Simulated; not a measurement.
# MnO6MoBa2, RPBE: a self-consistent calculation at fixed positions

Program: an electronic-structure code (development build), plane waves with its own PAW datasets. The cell is strained, with displaced atoms. It was generated, and needn't be a real material.

## Input

Lengths are in Å, energies in eV and positions fractional. Keys for the starting density, mixing and convergence are left out.

```yaml
crystal:
  lattice:
    - [0.062311, 4.098709, 4.145998]
    - [4.172428, 0.070854, 4.137455]
    - [4.237, 4.154738, 0.006282]
  atoms:
    - { symbol: Mn, position: [0.002554, 0.955734, 0.031534] }
    - { symbol: O, position: [0.733685, 0.261959, 0.288802] }
    - { symbol: O, position: [0.236659, 0.766583, 0.237841] }
    - { symbol: O, position: [0.227632, 0.751327, 0.780137] }
    - { symbol: O, position: [0.718922, 0.28523, 0.768512] }
    - { symbol: O, position: [0.227725, 0.267534, 0.731565] }
    - { symbol: O, position: [0.759887, 0.697948, 0.257182] }
    - { symbol: Mo, position: [0.501448, 0.436699, 0.517992] }
    - { symbol: Ba, position: [0.250239, 0.248808, 0.23852] }
    - { symbol: Ba, position: [0.750825, 0.801234, 0.729302] }
kpoints:
  mp_grid: { grid: [4, 4, 4], shift: [0.5, 0.0, 0.5] }
magnetization:
  spin_polarized: false
scf:
  occupations: { method: fermi_dirac, width: 0.0448 }
  lower_state_search: "off"
hamiltonian:
  pseudopotentials: { kind: paw }
  xc: rpbe
basis:
  ecutwfc: 420
```

## Result

- Free energy: -24204.5424 eV per cell, -2420.4542 eV per atom (its zero depends on the PAW datasets)
- Energy extrapolated to zero smearing: -24204.5069 eV per cell
- Valence electrons: 85
- k-points at the start of the run: 32
- Spin: not polarised

Electrons near each atom are the smooth valence density's integral over a sphere (radii in Å: Mn 1.40, O 0.95, Mo 1.40, Ba 1.40). The spheres may overlap, only waves up to 11 Å⁻¹ are summed, and the values aren't ionic charges.

| Atom | Electrons |
|---|---|
| Mn 1 | 14.93 |
| O 2 | 5.85 |
| O 3 | 5.67 |
| O 4 | 5.62 |
| O 5 | 5.63 |
| O 6 | 5.71 |
| O 7 | 5.62 |
| Mo 8 | 13.64 |
| Ba 9 | 7.40 |
| Ba 10 | 7.43 |

Long-wave Fourier components of the smooth valence density, as its integral over the cell times exp(-iG·r), in electrons:

| h k l | d, Å | Re | Im |
|---|---|---|---|
| 1 1 1 | 4.827 | 0.51 | -1.77 |
| 0 0 1 | 4.817 | 1.39 | -1.26 |
| 1 0 0 | 4.731 | 2.79 | -0.16 |
| 0 1 0 | 4.718 | 1.09 | -0.85 |
| 0 1 1 | 4.172 | 20.9 | 6.66 |
| 1 1 0 | 4.139 | 20.5 | 7.63 |
| 1 0 1 | 4.090 | 20.8 | -6.29 |
| 1 1 2 | 2.966 | 15.9 | 5.73 |
| 1 0 -1 | 2.939 | 15.4 | 0.32 |
| 1 2 1 | 2.937 | 13.1 | 4.03 |
| 2 1 1 | 2.914 | 15.0 | -0.91 |
| 0 1 -1 | 2.904 | 12.9 | 8.81 |
| 1 -1 0 | 2.877 | 13.7 | -9.52 |
| 1 2 2 | 2.531 | 6.76 | -3.57 |

This state isn't known to be the ground state.
